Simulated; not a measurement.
# Re2B4, PBE: a self-consistent calculation at fixed positions

Program: an electronic-structure code (development build), plane waves with its own PAW datasets. The cell is strained, with displaced atoms. It was generated, and needn't be a real material.

## Input

Lengths are in Å, energies in eV and positions fractional. Keys for the starting density, mixing and convergence are left out.

```yaml
crystal:
  lattice:
    - [1.46715, 2.494231, 0.020909]
    - [-1.458245, 2.489089, 0.021256]
    - [-0.000894, 0.062775, 7.479718]
  atoms:
    - { symbol: Re, position: [0.297175, 0.35164, 0.256198] }
    - { symbol: Re, position: [0.68151, 0.670555, 0.750399] }
    - { symbol: B, position: [0.315886, 0.347373, 0.551081] }
    - { symbol: B, position: [0.682618, 0.654541, 0.052314] }
    - { symbol: B, position: [0.332791, 0.33453, 0.950014] }
    - { symbol: B, position: [0.676213, 0.646615, 0.44858] }
kpoints:
  mp_grid: { grid: [7, 7, 3], shift: [0.0, 0.5, 0.5] }
magnetization:
  spin_polarized: false
scf:
  occupations: { method: fermi_dirac }
  lower_state_search: "off"
hamiltonian:
  pseudopotentials: { kind: paw }
  xc: pbe
basis:
  ecutwfc: 420
```

## Result

- Free energy: -22362.1743 eV per cell, -3727.0290 eV per atom (its zero depends on the PAW datasets)
- Energy extrapolated to zero smearing: -22362.1588 eV per cell
- Valence electrons: 42
- k-points at the start of the run: 74
- Spin: not polarised

Electrons near each atom are the smooth valence density's integral over a sphere (radii in Å: Re 1.40, B 1.15). The spheres may overlap, only waves up to 11 Å⁻¹ are summed, and the values aren't ionic charges.

| Atom | Electrons |
|---|---|
| Re 1 | 14.25 |
| Re 2 | 14.21 |
| B 3 | 3.46 |
| B 4 | 3.39 |
| B 5 | 3.40 |
| B 6 | 3.50 |

Long-wave Fourier components of the smooth valence density, as its integral over the cell times exp(-iG·r), in electrons:

| h k l | d, Å | Re | Im |
|---|---|---|---|
| 0 0 1 | 7.479 | -0.49 | -0.03 |
| 0 0 2 | 3.740 | -14.1 | 0.81 |
| 1 0 0 | 2.527 | -6.49 | -0.29 |
| 0 1 0 | 2.519 | -9.48 | 0.43 |
| 0 0 3 | 2.493 | 0.72 | -0.07 |
| 1 1 0 | 2.491 | -9.76 | 0.00 |
| 1 0 1 | 2.400 | -10.5 | -0.49 |
| 0 1 1 | 2.393 | -9.15 | 0.96 |
| 1 0 -1 | 2.388 | 10.4 | 1.07 |
| 0 1 -1 | 2.381 | 9.57 | -0.57 |
| 1 1 1 | 2.376 | 8.88 | -0.19 |
| 1 1 -1 | 2.352 | -8.56 | -0.12 |
| 1 0 2 | 2.102 | 2.96 | 0.04 |
| 0 1 2 | 2.098 | 4.46 | -0.65 |

This state isn't known to be the ground state.
